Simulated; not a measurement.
# Al2O2Cl2, HSE06: a self-consistent calculation at fixed positions

Program: an electronic-structure code (development build), plane waves with its own PAW datasets. The cell is strained, with displaced atoms. It was generated, and needn't be a real material.

## Input

Lengths are in Å, energies in eV and positions fractional. Keys for the starting density, mixing and convergence are left out.

```yaml
crystal:
  lattice:
    - [3.527014, 0.028387, -0.016586]
    - [0.028309, 3.679015, 0.117297]
    - [-0.035143, 0.249215, 7.209153]
  atoms:
    - { symbol: Al, position: [0.023408, 0.498825, 0.073055] }
    - { symbol: Al, position: [0.493652, 0.997713, 0.926486] }
    - { symbol: O, position: [0.98101, 0.993668, 0.935474] }
    - { symbol: O, position: [0.475631, 0.468565, 0.062208] }
    - { symbol: Cl, position: [0.995283, 0.017276, 0.297279] }
    - { symbol: Cl, position: [0.498297, 0.514899, 0.691937] }
kpoints:
  mp_grid: { grid: [3, 3, 2], shift: [0, 0, 0] }
magnetization:
  spin_polarized: false
scf:
  occupations: { method: fermi_dirac }
hamiltonian:
  pseudopotentials: { kind: paw }
  xc: hse06
basis:
  ecutwfc: 420
```

## Result

The hybrid ran on the mesh above. Its free energy and density were then corrected to a 5×5×3 mesh, by adding the change that a PBE run showed between the two meshes.

- Free energy: -4377.3279 eV per cell, -729.5546 eV per atom (its zero depends on the PAW datasets)
- Valence electrons: 32
- k-points at the start of the run: 10
- Spin: not polarised

Electrons near each atom are the smooth valence density's integral over a sphere (radii in Å: Al 1.40, O 0.95, Cl 1.28). The spheres may overlap, only waves up to 11 Å⁻¹ are summed, and the values aren't ionic charges.

| Atom | Electrons |
|---|---|
| Al 1 | 3.75 |
| Al 2 | 3.43 |
| O 3 | 5.94 |
| O 4 | 5.96 |
| Cl 5 | 6.30 |
| Cl 6 | 6.27 |

Long-wave Fourier components of the smooth valence density, as its integral over the cell times exp(-iG·r), in electrons:

| h k l | d, Å | Re | Im |
|---|---|---|---|
| 0 0 1 | 7.197 | 10.2 | -0.04 |
| 0 1 0 | 3.672 | 0.08 | -0.89 |
| 0 0 2 | 3.599 | 0.89 | -0.39 |
| 1 0 0 | 3.526 | 0.02 | -0.26 |
| 0 1 1 | 3.363 | -0.95 | -4.18 |
| 0 1 -1 | 3.187 | 1.49 | 2.51 |
| 1 0 -1 | 3.180 | 0.64 | 3.73 |
| 1 0 1 | 3.154 | -0.17 | -4.22 |
| 0 1 2 | 2.660 | -0.66 | 9.39 |
| 1 1 0 | 2.564 | 13.1 | 1.69 |
| 1 0 -2 | 2.532 | 0.61 | -8.65 |
| 1 -1 0 | 2.523 | 13.1 | 0.87 |
| 1 0 2 | 2.506 | -1.17 | 8.14 |
| 0 1 -2 | 2.489 | 0.15 | -9.23 |

This state isn't known to be the ground state.
